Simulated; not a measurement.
# CdMgC2O6, PBE: a self-consistent calculation at fixed positions

Program: an electronic-structure code (development build), plane waves with its own PAW datasets. The cell is strained, with displaced atoms. It was generated, and needn't be a real material.

## Input

Lengths are in Å, energies in eV and positions fractional. Keys for the starting density, mixing and convergence are left out.

```yaml
crystal:
  lattice:
    - [2.308355, 3.962456, 0.100714]
    - [-2.427993, 4.031529, 0.02117]
    - [0.126694, -2.58786, 5.333866]
  atoms:
    - { symbol: Cd, position: [0.040649, 0.998355, 0.02131] }
    - { symbol: Mg, position: [0.499792, 0.508813, 0.52473] }
    - { symbol: C, position: [0.229033, 0.281959, 0.700811] }
    - { symbol: C, position: [0.799327, 0.758526, 0.272809] }
    - { symbol: O, position: [0.78698, 0.746441, 0.81867] }
    - { symbol: O, position: [0.317997, 0.783148, 0.850079] }
    - { symbol: O, position: [0.785308, 0.272055, 0.838707] }
    - { symbol: O, position: [0.290396, 0.273894, 0.190903] }
    - { symbol: O, position: [0.693193, 0.231097, 0.172783] }
    - { symbol: O, position: [0.252024, 0.687925, 0.171124] }
kpoints:
  mp_grid: { grid: [5, 5, 4], shift: [0.0, 0.0, 0.5] }
magnetization:
  spin_polarized: false
scf:
  occupations: { method: fermi_dirac }
  lower_state_search: "off"
hamiltonian:
  pseudopotentials: { kind: paw }
  xc: pbe
basis:
  ecutwfc: 420
```

## Result

- Free energy: -14046.9963 eV per cell, -1404.6996 eV per atom (its zero depends on the PAW datasets)
- Energy extrapolated to zero smearing: -14046.8994 eV per cell
- Valence electrons: 74
- k-points at the start of the run: 50
- Spin: not polarised

Electrons near each atom are the smooth valence density's integral over a sphere (radii in Å: Cd 1.40, Mg 1.40, C 1.06, O 0.95). The spheres may overlap, only waves up to 11 Å⁻¹ are summed, and the values aren't ionic charges.

| Atom | Electrons |
|---|---|
| Cd 1 | 22.57 |
| Mg 2 | 9.34 |
| C 3 | 2.87 |
| C 4 | 2.86 |
| O 5 | 5.55 |
| O 6 | 5.91 |
| O 7 | 5.68 |
| O 8 | 5.56 |
| O 9 | 5.65 |
| O 10 | 5.72 |

Long-wave Fourier components of the smooth valence density, as its integral over the cell times exp(-iG·r), in electrons:

| h k l | d, Å | Re | Im |
|---|---|---|---|
| 0 0 1 | 5.370 | 22.6 | -1.69 |
| 0 1 0 | 3.985 | 5.34 | 0.36 |
| 1 0 0 | 3.940 | 5.29 | -3.91 |
| 1 1 -1 | 3.850 | 4.83 | -1.28 |
| 0 1 -1 | 3.694 | 25.9 | 2.44 |
| 1 1 0 | 3.623 | 25.2 | -0.68 |
| 1 0 -1 | 3.535 | 24.9 | -2.66 |
| 1 0 1 | 2.909 | 12.8 | -3.38 |
| 0 1 1 | 2.863 | 14.8 | -1.05 |
| 1 1 -2 | 2.794 | 13.8 | -1.43 |
| 0 0 2 | 2.685 | 1.82 | -4.56 |
| 0 1 -2 | 2.557 | 13.3 | 0.65 |
| 1 1 1 | 2.546 | 16.4 | -3.62 |
| 1 0 -2 | 2.462 | 12.4 | -3.82 |

This state isn't known to be the ground state.
